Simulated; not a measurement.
# CH4, PBE0: a self-consistent calculation at fixed positions

Program: an electronic-structure code (development build), plane waves with its own PAW datasets. The system is an isolated atom, molecule or cluster in a periodic box.

## Input

Lengths are in Å, energies in eV and positions fractional. Keys for the starting density, mixing and convergence are left out.

```yaml
crystal:
  lattice:
    - [10.746068, 0.0, 0.0]
    - [0.0, 10.844655, 0.0]
    - [0.0, 0.0, 10.696695]
  atoms:
    - { symbol: C, position: [0.495966727, 0.491161401, 0.500089132] }
    - { symbol: H, position: [0.560885179, 0.564877102, 0.552062868] }
    - { symbol: H, position: [0.439114821, 0.539459204, 0.441141653] }
    - { symbol: H, position: [0.443284461, 0.443385487, 0.558858347] }
    - { symbol: H, position: [0.552471482, 0.435122898, 0.451310139] }
kpoints:
  mp_grid: { grid: [1, 1, 1], shift: [0, 0, 0] }
magnetization:
  spin_polarized: false
scf:
  occupations: { method: gaussian, width: 0.1425 }
hamiltonian:
  pseudopotentials: { kind: paw }
  xc: pbe0
basis:
  ecutwfc: 420
```

## Result

- Free energy: -315.4038 eV per cell, -63.0808 eV per atom (its zero depends on the PAW datasets)
- Valence electrons: 8
- k-points at the start of the run: 1
- Spin: not polarised

Electrons near each atom are the smooth valence density's integral over a sphere (radii in Å: C 1.06, H 0.66). The spheres may overlap, only waves up to 11 Å⁻¹ are summed, and the values aren't ionic charges.

| Atom | Electrons |
|---|---|
| C 1 | 4.78 |
| H 2 | 0.76 |
| H 3 | 0.97 |
| H 4 | 1.01 |
| H 5 | 0.99 |

Long-wave Fourier components of the smooth valence density, as its integral over the cell times exp(-iG·r), in electrons:

| h k l | d, Å | Re | Im |
|---|---|---|---|
| 0 1 0 | 10.845 | -7.47 | -0.31 |
| 1 0 0 | 10.746 | -7.46 | -0.12 |
| 0 0 1 | 10.697 | -7.48 | 0.03 |
| 1 1 0 | 7.633 | 6.93 | 0.43 |
| 1 -1 0 | 7.633 | 7.02 | -0.17 |
| 0 1 1 | 7.615 | 6.96 | 0.28 |
| 0 1 -1 | 7.615 | 7.02 | 0.31 |
| 1 0 1 | 7.581 | 6.96 | 0.08 |
| 1 0 -1 | 7.581 | 7.02 | 0.12 |
| 1 1 1 | 6.213 | -6.44 | -0.52 |
| 1 1 -1 | 6.213 | -6.56 | -0.29 |
| 1 -1 1 | 6.213 | -6.57 | 0.31 |
| 1 -1 -1 | 6.213 | -6.58 | 0.03 |
| 0 2 0 | 5.422 | 6.07 | 0.53 |

This state isn't known to be the ground state.
